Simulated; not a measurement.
# AuSnAg2S4, LDA: a self-consistent calculation at fixed positions

Program: an electronic-structure code (development build), plane waves with its own PAW datasets. The cell is a known structure type with other elements put in, then strained and with its atoms displaced. It was generated, and needn't be a real material.

## Input

Lengths are in Å, energies in eV and positions fractional. Keys for the starting density, mixing and convergence are left out.

```yaml
crystal:
  lattice:
    - [-0.026396, 5.759453, 0.036731]
    - [5.756702, -0.026396, -0.10008]
    - [2.9607, 2.831462, -5.563084]
  atoms:
    - { symbol: Au, position: [0.970866, 0.015481, 0.006684] }
    - { symbol: Sn, position: [0.482118, 0.497569, 0.040681] }
    - { symbol: Ag, position: [0.239289, 0.780749, 0.480055] }
    - { symbol: Ag, position: [0.741237, 0.271749, 0.464504] }
    - { symbol: S, position: [0.312222, 0.383243, 0.78014] }
    - { symbol: S, position: [0.620345, 0.113198, 0.267169] }
    - { symbol: S, position: [0.874327, 0.80877, 0.786958] }
    - { symbol: S, position: [0.07369, 0.621454, 0.282149] }
kpoints:
  mp_grid: { grid: [4, 4, 3], shift: [0.0, 0.5, 0.0] }
magnetization:
  spin_polarized: false
scf:
  occupations: { method: gaussian, width: 0.0145 }
  lower_state_search: "off"
hamiltonian:
  pseudopotentials: { kind: paw }
  xc: lda
basis:
  ecutwfc: 420
```

## Result

- Free energy: -37138.5795 eV per cell, -4642.3224 eV per atom (its zero depends on the PAW datasets)
- Energy extrapolated to zero smearing: -37138.5789 eV per cell
- Valence electrons: 95
- k-points at the start of the run: 24
- Spin: not polarised

Electrons near each atom are the smooth valence density's integral over a sphere (radii in Å: Au 1.40, Sn 1.40, Ag 1.40, S 1.32). The spheres may overlap, only waves up to 11 Å⁻¹ are summed, and the values aren't ionic charges.

| Atom | Electrons |
|---|---|
| Au 1 | 17.98 |
| Sn 2 | 12.31 |
| Ag 3 | 18.29 |
| Ag 4 | 18.25 |
| S 5 | 5.30 |
| S 6 | 5.59 |
| S 7 | 5.40 |
| S 8 | 5.43 |

Long-wave Fourier components of the smooth valence density, as its integral over the cell times exp(-iG·r), in electrons:

| h k l | d, Å | Re | Im |
|---|---|---|---|
| 0 0 1 | 5.529 | -4.79 | -9.34 |
| 0 1 1 | 5.178 | 1.41 | -1.40 |
| 1 0 0 | 5.134 | 6.98 | 1.77 |
| 1 0 1 | 5.082 | 8.04 | 4.85 |
| 0 1 0 | 5.034 | 3.97 | -0.52 |
| 1 -1 0 | 4.088 | -5.99 | -2.62 |
| 1 1 1 | 4.053 | -5.58 | -3.52 |
| 1 -1 -1 | 3.341 | 50.2 | -2.78 |
| 1 1 2 | 3.293 | 45.7 | -8.72 |
| 1 1 0 | 3.244 | 43.9 | 10.5 |
| 1 -1 1 | 3.236 | 46.1 | 22.8 |
| 0 1 2 | 3.154 | 7.77 | 1.18 |
| 1 0 -1 | 3.122 | 1.37 | -0.56 |
| 1 0 2 | 3.087 | 1.22 | 4.35 |

This state isn't known to be the ground state.
